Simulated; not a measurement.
# Sr2B4Ir3, PBE: a self-consistent calculation at fixed positions

Program: an electronic-structure code (development build), plane waves with its own PAW datasets. The cell is a crystal's, with a point defect. It was generated, and needn't be a real material.

## Input

Lengths are in Å, energies in eV and positions fractional. Keys for the starting density, mixing and convergence are left out.

```yaml
crystal:
  lattice:
    - [0.003539, 4.772995, 3.049181]
    - [-0.006748, -4.759823, 3.02863]
    - [5.406288, -0.000721, -3.041759]
  atoms:
    - { symbol: Sr, position: [0.031502, 0.009023, 0.035852] }
    - { symbol: Sr, position: [0.748609, 0.293294, 0.491158] }
    - { symbol: B, position: [0.313723, 0.682939, 0.970612] }
    - { symbol: B, position: [0.712004, 0.351165, 0.006085] }
    - { symbol: B, position: [0.449588, 0.576063, 0.492043] }
    - { symbol: B, position: [0.035145, 0.915421, 0.48435] }
    - { symbol: Ir, position: [0.635617, 0.613592, 0.265919] }
    - { symbol: Ir, position: [0.382248, 0.884744, 0.772339] }
    - { symbol: Ir, position: [0.114688, 0.599124, 0.264536] }
kpoints:
  mp_grid: { grid: [4, 4, 4], shift: [0.0, 0.0, 0.0] }
magnetization:
  spin_polarized: false
scf:
  occupations: { method: fermi_dirac }
  lower_state_search: "off"
hamiltonian:
  pseudopotentials: { kind: paw }
  xc: pbe
basis:
  ecutwfc: 420
```

## Result

- Free energy: -43518.0648 eV per cell, -4835.3405 eV per atom (its zero depends on the PAW datasets)
- Energy extrapolated to zero smearing: -43518.0044 eV per cell
- Valence electrons: 83
- k-points at the start of the run: 36
- Spin: not polarised

Electrons near each atom are the smooth valence density's integral over a sphere (radii in Å: Sr 1.40, B 1.15, Ir 1.40). The spheres may overlap, only waves up to 11 Å⁻¹ are summed, and the values aren't ionic charges.

| Atom | Electrons |
|---|---|
| Sr 1 | 8.12 |
| Sr 2 | 8.16 |
| B 3 | 2.85 |
| B 4 | 2.98 |
| B 5 | 2.96 |
| B 6 | 2.89 |
| Ir 7 | 16.47 |
| Ir 8 | 16.21 |
| Ir 9 | 16.34 |

Long-wave Fourier components of the smooth valence density, as its integral over the cell times exp(-iG·r), in electrons:

| h k l | d, Å | Re | Im |
|---|---|---|---|
| 0 0 1 | 5.405 | -0.89 | -16.3 |
| 1 -1 0 | 4.766 | -13.2 | -3.70 |
| 1 0 0 | 4.639 | -3.32 | -3.33 |
| 1 0 -1 | 4.638 | -6.95 | 4.50 |
| 0 1 -1 | 4.627 | 2.95 | -25.3 |
| 0 1 0 | 4.620 | -8.19 | 20.8 |
| 1 -1 1 | 3.579 | 3.28 | -11.9 |
| 1 -1 -1 | 3.571 | 5.10 | 13.2 |
| 1 1 -1 | 3.039 | -9.32 | -1.89 |
| 1 0 1 | 2.950 | 10.3 | -15.0 |
| 1 0 -2 | 2.949 | 7.92 | 12.8 |
| 0 1 -2 | 2.949 | 14.1 | -18.3 |
| 0 1 1 | 2.943 | 12.1 | 24.1 |
| 2 -1 0 | 2.731 | 2.49 | 12.8 |

This state isn't known to be the ground state.
